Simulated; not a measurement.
# ThN, r2SCAN: a self-consistent calculation at fixed positions

Program: an electronic-structure code (development build), plane waves with its own PAW datasets. The cell matches entry 1538279 of the Crystallography Open Database, at 1.047 times its volume per atom.

## Input

Lengths are in Å, energies in eV and positions fractional. Keys for the starting density, mixing and convergence are left out.

```yaml
crystal:
  lattice:
    - [0.0, 2.61461971, 2.61461971]
    - [2.61461971, 0.0, 2.61461971]
    - [2.61461971, 2.61461971, 0.0]
  atoms:
    - { symbol: Th, position: [0.5, 0.5, 0.5] }
    - { symbol: "N", position: [0.0, 0.0, 0.0] }
kpoints:
  mp_grid: { grid: [6, 6, 6], shift: [0.0, 0.0, 0.0] }
magnetization:
  spin_polarized: false
scf:
  occupations: { method: fermi_dirac }
  lower_state_search: "off"
hamiltonian:
  pseudopotentials: { kind: paw }
  xc: r2scan
basis:
  ecutwfc: 500
```

## Result

- Free energy: -13632.8563 eV per cell, -6816.4282 eV per atom (its zero depends on the PAW datasets)
- Energy extrapolated to zero smearing: -13632.8488 eV per cell
- Valence electrons: 17
- k-points at the start of the run: 16
- Spin: not polarised

Electrons near each atom are the smooth valence density's integral over a sphere (radii in Å: Th 1.40, N 1.02). The spheres may overlap, only waves up to 11 Å⁻¹ are summed, and the values aren't ionic charges.

| Atom | Electrons |
|---|---|
| Th 1 | 8.60 |
| N 2 | 4.84 |

Long-wave Fourier components of the smooth valence density, as its integral over the cell times exp(-iG·r), in electrons:

| h k l | d, Å | Re | Im |
|---|---|---|---|
| 0 1 0 | 3.019 | -0.36 | 0.00 |
| 1 0 0 | 3.019 | -0.36 | 0.00 |
| 1 1 1 | 3.019 | -0.36 | 0.00 |
| 0 0 1 | 3.019 | -0.36 | 0.00 |
| 0 1 1 | 2.615 | 5.86 | 0.00 |
| 1 0 1 | 2.615 | 5.86 | 0.00 |
| 1 1 0 | 2.615 | 5.86 | 0.00 |
| 1 2 1 | 1.849 | 2.33 | 0.00 |
| 1 -1 0 | 1.849 | 2.33 | 0.00 |
| 2 1 1 | 1.849 | 2.33 | 0.00 |
| 0 1 -1 | 1.849 | 2.33 | 0.00 |
| 1 0 -1 | 1.849 | 2.33 | 0.00 |
| 1 1 2 | 1.849 | 2.33 | 0.00 |
| 0 2 1 | 1.577 | 1.16 | 0.00 |

This state isn't known to be the ground state.
